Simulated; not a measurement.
# DyBr3, r2SCAN: a self-consistent calculation at fixed positions

Program: an electronic-structure code (development build), plane waves with its own PAW datasets. The cell is a known structure type with other elements put in, at an estimated volume. It was generated, and needn't be a real material.

## Input

Lengths are in Å, energies in eV and positions fractional. Keys for the starting density, mixing and convergence are left out.

```yaml
crystal:
  lattice:
    - [4.842919, 0.0, 0.0]
    - [0.0, 4.842919, 0.0]
    - [0.0, 0.0, 4.842919]
  atoms:
    - { symbol: Dy, position: [0.0, 0.0, 0.0] }
    - { symbol: Br, position: [0.0, 0.5, 0.5] }
    - { symbol: Br, position: [0.5, 0.0, 0.5] }
    - { symbol: Br, position: [0.5, 0.5, 0.0] }
kpoints:
  mp_grid: { grid: [4, 4, 4], shift: [0.5, 0.5, 0.5] }
magnetization:
  spin_polarized: false
scf:
  occupations: { method: fermi_dirac, width: 0.0815 }
  lower_state_search: standard
hamiltonian:
  pseudopotentials: { kind: paw }
  xc: r2scan
basis:
  ecutwfc: 500
```

## Result

- Free energy: -18997.4483 eV per cell, -4749.3621 eV per atom (its zero depends on the PAW datasets)
- Energy extrapolated to zero smearing: -18997.2784 eV per cell
- Valence electrons: 41
- k-points at the start of the run: 32 (the crystal's symmetry wasn't imposed)
- Spin: not polarised

Electrons near each atom are the smooth valence density's integral over a sphere (radii in Å: Dy 1.40, Br 1.40). The spheres may overlap, only waves up to 11 Å⁻¹ are summed, and the values aren't ionic charges.

| Atom | Electrons |
|---|---|
| Dy 1 | 17.49 |
| Br 2 | 6.05 |
| Br 3 | 6.05 |
| Br 4 | 6.05 |

Long-wave Fourier components of the smooth valence density, as its integral over the cell times exp(-iG·r), in electrons:

| h k l | d, Å | Re | Im |
|---|---|---|---|
| 0 0 1 | 4.843 | 10.8 | 0.00 |
| 0 1 0 | 4.843 | 10.8 | 0.00 |
| 1 0 0 | 4.843 | 10.8 | 0.00 |
| 0 1 1 | 3.425 | 10.1 | 0.00 |
| 0 1 -1 | 3.425 | 10.1 | 0.00 |
| 1 0 1 | 3.425 | 10.1 | 0.00 |
| 1 0 -1 | 3.425 | 10.1 | 0.00 |
| 1 1 0 | 3.425 | 10.1 | 0.00 |
| 1 -1 0 | 3.425 | 10.1 | 0.00 |
| 1 1 1 | 2.796 | 19.5 | 0.00 |
| 1 1 -1 | 2.796 | 19.5 | 0.00 |
| 1 -1 1 | 2.796 | 19.5 | 0.00 |
| 1 -1 -1 | 2.796 | 19.5 | 0.00 |
| 0 0 2 | 2.421 | 15.8 | 0.00 |

This state isn't known to be the ground state.
